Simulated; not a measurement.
# Ag4S6Bi2, RPBE: a self-consistent calculation at fixed positions

Program: an electronic-structure code (development build), plane waves with its own PAW datasets. The cell is a known structure type with other elements put in, at an estimated volume. It was generated, and needn't be a real material.

## Input

Lengths are in Å, energies in eV and positions fractional. Keys for the starting density, mixing and convergence are left out.

```yaml
crystal:
  lattice:
    - [6.123332, 3.676284, 0.0]
    - [6.123332, -3.676284, 0.0]
    - [0.0, 0.0, -6.589165]
  atoms:
    - { symbol: Ag, position: [0.998, 0.306, 0.027] }
    - { symbol: Ag, position: [0.002, 0.694, 0.527] }
    - { symbol: Ag, position: [0.694, 0.002, 0.027] }
    - { symbol: Ag, position: [0.306, 0.998, 0.527] }
    - { symbol: S, position: [0.319, 0.681, 0.689] }
    - { symbol: S, position: [0.681, 0.319, 0.189] }
    - { symbol: S, position: [0.948, 0.336, 0.596] }
    - { symbol: S, position: [0.052, 0.664, 0.096] }
    - { symbol: S, position: [0.664, 0.052, 0.596] }
    - { symbol: S, position: [0.336, 0.948, 0.096] }
    - { symbol: Bi, position: [0.405, 0.595, 0.048] }
    - { symbol: Bi, position: [0.595, 0.405, 0.548] }
kpoints:
  mp_grid: { grid: [3, 3, 3], shift: [0.0, 0.0, 0.5] }
magnetization:
  spin_polarized: false
scf:
  occupations: { method: fermi_dirac }
  lower_state_search: "off"
hamiltonian:
  pseudopotentials: { kind: paw }
  xc: rpbe
basis:
  ecutwfc: 420
```

## Result

- Free energy: -60646.2037 eV per cell, -5053.8503 eV per atom (its zero depends on the PAW datasets)
- Energy extrapolated to zero smearing: -60646.0937 eV per cell
- Valence electrons: 142
- k-points at the start of the run: 8
- Spin: not polarised

Electrons near each atom are the smooth valence density's integral over a sphere (radii in Å: Ag 1.40, S 1.32, Bi 1.40). The spheres may overlap, only waves up to 11 Å⁻¹ are summed, and the values aren't ionic charges.

| Atom | Electrons |
|---|---|
| Ag 1 | 17.93 |
| Ag 2 | 17.93 |
| Ag 3 | 17.93 |
| Ag 4 | 17.93 |
| S 5 | 5.71 |
| S 6 | 5.71 |
| S 7 | 5.37 |
| S 8 | 5.37 |
| S 9 | 5.37 |
| S 10 | 5.37 |
| Bi 11 | 13.27 |
| Bi 12 | 13.27 |

Long-wave Fourier components of the smooth valence density, as its integral over the cell times exp(-iG·r), in electrons:

| h k l | d, Å | Re | Im |
|---|---|---|---|
| 0 1 0 | 6.304 | 2.01 | 0.00 |
| 1 0 0 | 6.304 | 2.01 | 0.00 |
| 1 1 0 | 6.123 | 7.74 | 0.00 |
| 0 1 1 | 4.555 | -2.79 | -12.3 |
| 0 1 -1 | 4.555 | 2.79 | -12.3 |
| 1 0 1 | 4.555 | 2.79 | 12.3 |
| 1 0 -1 | 4.555 | -2.79 | 12.3 |
| 1 -1 0 | 3.676 | -28.9 | 0.00 |
| 1 2 0 | 3.569 | -52.9 | 0.00 |
| 2 1 0 | 3.569 | -52.9 | 0.00 |
| 0 0 2 | 3.295 | 64.8 | -43.3 |
| 1 -1 1 | 3.210 | 4.41 | 55.8 |
| 1 -1 -1 | 3.210 | -4.41 | 55.8 |
| 0 2 0 | 3.152 | 10.7 | 0.00 |

This state isn't known to be the ground state.
